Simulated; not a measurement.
# Cu, a composed functional: a self-consistent calculation at fixed positions

Program: an electronic-structure code (development build), plane waves with its own PAW datasets. The system is an isolated atom, molecule or cluster in a periodic box.

## Input

Lengths are in Å, energies in eV and positions fractional. Keys for the starting density, mixing and convergence are left out.

```yaml
crystal:
  lattice:
    - [8.732424, 0.0, 0.0]
    - [0.0, 9.926666, 0.0]
    - [0.0, 0.0, 9.87339]
  atoms:
    - { symbol: Cu, position: [0.245026, 0.779626, 0.750416] }
kpoints:
  mp_grid: { grid: [1, 1, 1], shift: [0.0, 0.0, 0.0] }
magnetization:
  spin_polarized: false
scf:
  occupations: { method: methfessel_paxton, width: 0.2907 }
  lower_state_search: "off"
hamiltonian:
  pseudopotentials: { kind: paw }
  xc: { exchange: { rpw86: 0.9, b88: 0.1 }, correlation: pbe }
basis:
  ecutwfc: 420
```

## Result

- Free energy: -6648.0767 eV per cell, -6648.0767 eV per atom (its zero depends on the PAW datasets)
- Energy extrapolated to zero smearing: -6648.0787 eV per cell
- Valence electrons: 19
- k-points at the start of the run: 1
- Spin: not polarised

Electrons near each atom are the smooth valence density's integral over a sphere (radii in Å: Cu 1.40). The spheres may overlap, only waves up to 11 Å⁻¹ are summed, and the values aren't ionic charges.

| Atom | Electrons |
|---|---|
| Cu 1 | 17.91 |

Long-wave Fourier components of the smooth valence density, as its integral over the cell times exp(-iG·r), in electrons:

| h k l | d, Å | Re | Im |
|---|---|---|---|
| 0 1 0 | 9.927 | 3.41 | 18.1 |
| 0 0 1 | 9.873 | 0.05 | 18.4 |
| 1 0 0 | 8.732 | 0.57 | -18.3 |
| 0 1 1 | 7.000 | -17.6 | 3.36 |
| 0 1 -1 | 7.000 | 17.6 | -3.27 |
| 1 1 0 | 6.556 | 17.6 | -2.74 |
| 1 -1 0 | 6.556 | -17.4 | -3.84 |
| 1 0 1 | 6.541 | 17.8 | 0.51 |
| 1 0 -1 | 6.541 | -17.8 | -0.60 |
| 1 1 1 | 5.462 | 2.72 | 17.1 |
| 1 1 -1 | 5.462 | -2.63 | -17.1 |
| 1 -1 1 | 5.462 | 3.69 | -16.9 |
| 1 -1 -1 | 5.462 | -3.78 | 16.9 |
| 0 2 0 | 4.963 | -15.9 | 6.19 |

This state isn't known to be the ground state.
